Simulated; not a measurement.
# Sm6PtK2, PBE: a self-consistent calculation at fixed positions

Program: an electronic-structure code (development build), plane waves with its own PAW datasets. The cell is disordered. It was generated, and needn't be a real material.

## Input

Lengths are in Å, energies in eV and positions fractional. Keys for the starting density, mixing and convergence are left out.

```yaml
crystal:
  lattice:
    - [6.720679, -0.048597, 0.002186]
    - [0.356585, 5.409716, -0.480539]
    - [0.218686, -0.260608, 6.536545]
  atoms:
    - { symbol: Sm, position: [0.618913, 0.78284, 0.88539] }
    - { symbol: Sm, position: [0.836898, 0.595138, 0.475085] }
    - { symbol: Sm, position: [0.272105, 0.263325, 0.010915] }
    - { symbol: Sm, position: [0.217412, 0.651193, 0.713325] }
    - { symbol: Sm, position: [0.012388, 0.855996, 0.130236] }
    - { symbol: Sm, position: [0.980162, 0.135912, 0.668198] }
    - { symbol: Pt, position: [0.397133, 0.805786, 0.251148] }
    - { symbol: K, position: [0.724432, 0.301978, 0.06898] }
    - { symbol: K, position: [0.532099, 0.217882, 0.587931] }
kpoints:
  mp_grid: { grid: [3, 4, 3], shift: [0.5, 0.5, 0.0] }
magnetization:
  spin_polarized: false
scf:
  occupations: { method: fermi_dirac }
  lower_state_search: "off"
hamiltonian:
  pseudopotentials: { kind: paw }
  xc: pbe
basis:
  ecutwfc: 420
```

## Result

- Free energy: -65034.6571 eV per cell, -7226.0730 eV per atom (its zero depends on the PAW datasets)
- Energy extrapolated to zero smearing: -65032.7821 eV per cell
- Valence electrons: 132
- k-points at the start of the run: 18
- Spin: not polarised

Electrons near each atom are the smooth valence density's integral over a sphere (radii in Å: Sm 1.40, Pt 1.40, K 1.40). The spheres may overlap, only waves up to 11 Å⁻¹ are summed, and the values aren't ionic charges.

| Atom | Electrons |
|---|---|
| Sm 1 | 14.00 |
| Sm 2 | 13.97 |
| Sm 3 | 13.89 |
| Sm 4 | 13.99 |
| Sm 5 | 13.98 |
| Sm 6 | 13.97 |
| Pt 7 | 16.89 |
| K 8 | 8.10 |
| K 9 | 8.06 |

Long-wave Fourier components of the smooth valence density, as its integral over the cell times exp(-iG·r), in electrons:

| h k l | d, Å | Re | Im |
|---|---|---|---|
| 1 0 0 | 6.704 | 3.76 | -5.99 |
| 0 0 1 | 6.488 | 10.2 | 6.01 |
| 0 1 0 | 5.389 | 4.28 | 18.5 |
| 1 0 1 | 4.762 | -9.80 | -3.71 |
| 1 0 -1 | 4.568 | -6.02 | -15.5 |
| 0 1 -1 | 4.433 | -1.94 | 4.12 |
| 1 1 0 | 4.336 | 3.52 | -7.72 |
| 1 -1 0 | 4.076 | 0.16 | 0.94 |
| 0 1 1 | 3.907 | 20.3 | -6.23 |
| 1 1 -1 | 3.738 | 5.75 | 4.13 |
| 1 -1 1 | 3.659 | -2.15 | 13.4 |
| 1 1 1 | 3.485 | -10.1 | 1.69 |
| 2 0 0 | 3.352 | 0.35 | 6.39 |
| 1 -1 -1 | 3.276 | 28.0 | 0.97 |

This state isn't known to be the ground state.
